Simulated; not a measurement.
# La2Pd2K2O6, a composed functional: a self-consistent calculation at fixed positions

Program: an electronic-structure code (development build), plane waves with its own PAW datasets. The cell is a slab in vacuum. It was generated, and needn't be a real material.

## Input

Lengths are in Å, energies in eV and positions fractional. Keys for the starting density, mixing and convergence are left out.

```yaml
crystal:
  lattice:
    - [7.613211, 0.0, 0.0]
    - [1.656841, -6.309422, 0.0]
    - [0.0, 0.0, 14.923446]
  atoms:
    - { symbol: La, position: [0.922829, 0.263267, 0.05458] }
    - { symbol: La, position: [0.126678, 0.520764, 0.239193] }
    - { symbol: Pd, position: [0.26985, 0.896198, 0.142715] }
    - { symbol: Pd, position: [0.804643, 0.88316, 0.142513] }
    - { symbol: K, position: [0.628454, 0.543483, 0.24397] }
    - { symbol: K, position: [0.448319, 0.25853, 0.051944] }
    - { symbol: O, position: [0.903226, 0.58209, 0.105252] }
    - { symbol: O, position: [0.174636, 0.191798, 0.194406] }
    - { symbol: O, position: [0.797079, 0.961472, 0.010734] }
    - { symbol: O, position: [0.199092, 0.995808, 0.017916] }
    - { symbol: O, position: [0.753214, 0.151355, 0.18879] }
    - { symbol: O, position: [0.313343, 0.607612, 0.113314] }
kpoints:
  mp_grid: { grid: [3, 3, 1], shift: [0.0, 0.5, 0.0] }
magnetization:
  spin_polarized: false
scf:
  occupations: { method: fermi_dirac }
  lower_state_search: "off"
hamiltonian:
  pseudopotentials: { kind: paw }
  xc: { exchange: r2scan, correlation: pbesol }
basis:
  ecutwfc: 500
```

## Result

- Free energy: -33047.4119 eV per cell, -2753.9510 eV per atom (its zero depends on the PAW datasets)
- Energy extrapolated to zero smearing: -33047.3465 eV per cell
- Valence electrons: 112
- k-points at the start of the run: 5
- Spin: not polarised

Electrons near each atom are the smooth valence density's integral over a sphere (radii in Å: La 1.40, Pd 1.40, K 1.40, O 0.95). The spheres may overlap, only waves up to 11 Å⁻¹ are summed, and the values aren't ionic charges.

| Atom | Electrons |
|---|---|
| La 1 | 8.26 |
| La 2 | 8.26 |
| Pd 3 | 17.59 |
| Pd 4 | 17.72 |
| K 5 | 7.85 |
| K 6 | 7.87 |
| O 7 | 5.71 |
| O 8 | 5.67 |
| O 9 | 5.52 |
| O 10 | 5.54 |
| O 11 | 5.68 |
| O 12 | 5.65 |

Long-wave Fourier components of the smooth valence density, as its integral over the cell times exp(-iG·r), in electrons:

| h k l | d, Å | Re | Im |
|---|---|---|---|
| 0 0 1 | 14.923 | 67.0 | -72.7 |
| 0 0 2 | 7.462 | -5.71 | -66.7 |
| 1 0 0 | 7.364 | 13.6 | -1.24 |
| 1 0 1 | 6.603 | 7.36 | -8.32 |
| 1 0 -1 | 6.603 | 10.8 | 7.55 |
| 0 1 0 | 6.309 | 16.1 | 5.93 |
| 0 1 1 | 5.811 | 27.6 | -2.33 |
| 0 1 -1 | 5.811 | 11.1 | 5.51 |
| 1 1 0 | 5.536 | 4.20 | 2.25 |
| 1 0 2 | 5.241 | -1.25 | -7.20 |
| 1 0 -2 | 5.241 | 2.92 | 9.38 |
| 1 1 1 | 5.190 | 4.25 | 1.17 |
| 1 1 -1 | 5.190 | 3.34 | 4.26 |
| 0 0 3 | 4.974 | -26.6 | -18.8 |

This state isn't known to be the ground state.
